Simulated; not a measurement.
# HoNaSe2, a composed functional: a self-consistent calculation at fixed positions

Program: an electronic-structure code (development build), plane waves with its own PAW datasets. The cell is a crystal's, with a point defect. It was generated, and needn't be a real material.

## Input

Lengths are in Å, energies in eV and positions fractional. Keys for the starting density, mixing and convergence are left out.

```yaml
crystal:
  lattice:
    - [2.045769, 3.512959, 0.119989]
    - [-1.962207, 3.464715, 0.118051]
    - [-0.02444, -2.08383, 6.848037]
  atoms:
    - { symbol: Ho, position: [0.004589, 0.989453, 0.99854] }
    - { symbol: Na, position: [0.502878, 0.491608, 0.485331] }
    - { symbol: Se, position: [0.232461, 0.263786, 0.732418] }
    - { symbol: Se, position: [0.76635, 0.77578, 0.284875] }
kpoints:
  mp_grid: { grid: [5, 5, 3], shift: [0.5, 0.5, 0.5] }
magnetization:
  spin_polarized: false
scf:
  occupations: { method: fermi_dirac, width: 0.0421 }
  lower_state_search: "off"
hamiltonian:
  pseudopotentials: { kind: paw }
  xc:
    exchange: { pbe: { weight: 1.0, kappa: 0.635, mu: 0.2371 } }
    correlation: pbe
basis:
  ecutwfc: 420
```

## Result

- Free energy: -23773.6295 eV per cell, -5943.4074 eV per atom (its zero depends on the PAW datasets)
- Energy extrapolated to zero smearing: -23773.5215 eV per cell
- Valence electrons: 62
- k-points at the start of the run: 38
- Spin: not polarised

Electrons near each atom are the smooth valence density's integral over a sphere (radii in Å: Ho 1.40, Na 1.40, Se 1.40). The spheres may overlap, only waves up to 11 Å⁻¹ are summed, and the values aren't ionic charges.

| Atom | Electrons |
|---|---|
| Ho 1 | 18.82 |
| Na 2 | 8.45 |
| Se 3 | 15.03 |
| Se 4 | 15.04 |

Long-wave Fourier components of the smooth valence density, as the integral over the cell of the density times exp(-iG·r), in electrons:

| h k l | d, Å | Re | Im |
|---|---|---|---|
| 0 0 1 | 6.915 | 5.73 | -0.34 |
| 1 0 0 | 3.480 | 10.3 | -0.29 |
| 0 0 2 | 3.458 | -0.79 | 4.03 |
| 0 1 0 | 3.410 | 8.52 | 0.50 |
| 1 1 -1 | 3.396 | 8.09 | 0.79 |
| 1 1 0 | 3.372 | -1.58 | 3.60 |
| 1 0 -1 | 3.290 | -1.86 | -2.66 |
| 0 1 -1 | 3.230 | -1.63 | 2.14 |
| 1 0 1 | 2.954 | 40.9 | -0.83 |
| 0 1 1 | 2.912 | 40.4 | -1.79 |
| 1 1 -2 | 2.803 | 39.8 | -0.96 |
| 1 1 1 | 2.763 | 12.5 | -1.29 |
| 1 0 -2 | 2.635 | 10.5 | 1.16 |
| 0 1 -2 | 2.604 | 11.6 | 1.33 |

This state isn't known to be the ground state. Spin polarisation was switched off, and a magnetic state may lie much lower.
